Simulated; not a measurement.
# MnO4In2, a composed functional: a self-consistent calculation at fixed positions

Program: an electronic-structure code (development build), plane waves with its own PAW datasets. The cell is a known structure type with other elements put in, at an estimated volume. It was generated, and needn't be a real material.

## Input

Lengths are in Å, energies in eV and positions fractional. Keys for the starting density, mixing and convergence are left out.

```yaml
crystal:
  lattice:
    - [0.0, 3.93407901, 0.0]
    - [3.93407901, 0.0, 0.0]
    - [1.9670395, 1.9670395, -6.00501407]
  atoms:
    - { symbol: Mn, position: [0.0, 0.0, 0.0] }
    - { symbol: O, position: [0.5, 0.0, 0.0] }
    - { symbol: O, position: [0.0, 0.5, 0.0] }
    - { symbol: In, position: [0.3529, 0.3529, 0.2942] }
    - { symbol: In, position: [0.6471, 0.6471, 0.7058] }
    - { symbol: O, position: [0.75, 0.25, 0.5] }
    - { symbol: O, position: [0.25, 0.75, 0.5] }
kpoints:
  mp_grid: { grid: [5, 5, 3], shift: [0.0, 0.0, 0.0] }
magnetization:
  spin_polarized: false
scf:
  occupations: { method: fermi_dirac }
  lower_state_search: "off"
hamiltonian:
  pseudopotentials: { kind: paw }
  xc: { exchange: { slater: 0.63, pbe: 0.37 }, correlation: lyp }
basis:
  ecutwfc: 420
```

## Result

- Free energy: -17006.6539 eV per cell, -2429.5220 eV per atom (its zero depends on the PAW datasets)
- Energy extrapolated to zero smearing: -17006.5362 eV per cell
- Valence electrons: 65
- k-points at the start of the run: 24
- Spin: not polarised

Electrons near each atom are the smooth valence density's integral over a sphere (radii in Å: Mn 1.40, O 0.95, In 1.40). The spheres may overlap, only waves up to 11 Å⁻¹ are summed, and the values aren't ionic charges.

| Atom | Electrons |
|---|---|
| Mn 1 | 14.87 |
| O 2 | 5.57 |
| O 3 | 5.57 |
| In 4 | 11.23 |
| In 5 | 11.23 |
| O 6 | 5.53 |
| O 7 | 5.53 |

Long-wave Fourier components of the smooth valence density, as its integral over the cell times exp(-iG·r), in electrons:

| h k l | d, Å | Re | Im |
|---|---|---|---|
| 0 0 1 | 6.005 | 7.19 | 0.00 |
| 0 1 0 | 3.739 | 0.98 | 0.00 |
| 0 1 1 | 3.739 | 0.98 | 0.00 |
| 1 0 0 | 3.739 | 0.98 | 0.00 |
| 1 0 1 | 3.739 | 0.98 | 0.00 |
| 0 0 2 | 3.002 | 15.3 | 0.00 |
| 0 1 2 | 2.806 | 23.0 | 0.00 |
| 0 1 -1 | 2.806 | 23.0 | 0.00 |
| 1 0 2 | 2.806 | 23.0 | 0.00 |
| 1 0 -1 | 2.806 | 23.0 | 0.00 |
| 1 1 1 | 2.782 | 6.97 | 0.00 |
| 1 -1 0 | 2.782 | 6.97 | 0.00 |
| 1 1 0 | 2.524 | 5.79 | 0.00 |
| 1 1 2 | 2.524 | 5.79 | 0.00 |

This state isn't known to be the ground state.
